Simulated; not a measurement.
# Dy6Sb2Hf, r2SCAN: a self-consistent calculation at fixed positions

Program: an electronic-structure code (development build), plane waves with its own PAW datasets. The cell is a crystal's, with a point defect. It was generated, and needn't be a real material.

## Input

Lengths are in Å, energies in eV and positions fractional. Keys for the starting density, mixing and convergence are left out.

```yaml
crystal:
  lattice:
    - [4.184942, 7.252671, 0.035525]
    - [-4.227771, 7.277398, 0.048002]
    - [-0.006365, 0.024598, 4.285654]
  atoms:
    - { symbol: Dy, position: [0.31431, 0.338614, 0.007907] }
    - { symbol: Sb, position: [0.659436, 0.683906, 0.983172] }
    - { symbol: Hf, position: [0.009074, 0.997351, 0.492113] }
    - { symbol: Dy, position: [0.606364, 0.390124, 0.508285] }
    - { symbol: Dy, position: [0.416952, 0.984021, 0.488316] }
    - { symbol: Dy, position: [0.984088, 0.605209, 0.475661] }
    - { symbol: Dy, position: [0.247004, 0.760689, 0.002607] }
    - { symbol: Dy, position: [0.752562, 0.004013, 0.019393] }
    - { symbol: Sb, position: [0.000769, 0.237095, 0.013766] }
kpoints:
  mp_grid: { grid: [3, 3, 4], shift: [0.0, 0.0, 0.5] }
magnetization:
  spin_polarized: false
scf:
  occupations: { method: fermi_dirac }
  lower_state_search: standard
hamiltonian:
  pseudopotentials: { kind: paw }
  xc: r2scan
basis:
  ecutwfc: 500
```

## Result

- Free energy: -92414.4072 eV per cell, -10268.2675 eV per atom (its zero depends on the PAW datasets)
- Energy extrapolated to zero smearing: -92413.4922 eV per cell
- Valence electrons: 176
- k-points at the start of the run: 18
- Spin: not polarised

Electrons near each atom are the smooth valence density's integral over a sphere (radii in Å: Dy 1.40, Sb 1.40, Hf 1.40). The spheres may overlap, only waves up to 11 Å⁻¹ are summed, and the values aren't ionic charges.

| Atom | Electrons |
|---|---|
| Dy 1 | 17.94 |
| Sb 2 | 13.27 |
| Hf 3 | 24.10 |
| Dy 4 | 17.78 |
| Dy 5 | 17.83 |
| Dy 6 | 17.81 |
| Dy 7 | 17.96 |
| Dy 8 | 17.94 |
| Sb 9 | 13.19 |

Long-wave Fourier components of the smooth valence density, as its integral over the cell times exp(-iG·r), in electrons:

| h k l | d, Å | Re | Im |
|---|---|---|---|
| 0 1 0 | 7.299 | 19.2 | 3.05 |
| 1 1 0 | 7.265 | 14.1 | 6.00 |
| 1 0 0 | 7.262 | 11.8 | -2.69 |
| 0 0 1 | 4.285 | 1.77 | -6.42 |
| 1 2 0 | 4.208 | 21.1 | -7.32 |
| 1 -1 0 | 4.206 | 10.7 | -4.17 |
| 2 1 0 | 4.187 | 12.4 | 5.25 |
| 1 1 1 | 3.710 | -5.66 | 9.42 |
| 0 1 1 | 3.709 | -7.72 | -3.14 |
| 1 0 1 | 3.696 | -11.2 | -10.7 |
| 1 0 -1 | 3.686 | -9.40 | -2.49 |
| 0 1 -1 | 3.682 | -6.94 | 2.43 |
| 1 1 -1 | 3.673 | -11.3 | 5.63 |
| 0 2 0 | 3.649 | 16.1 | 8.37 |

This state isn't known to be the ground state.
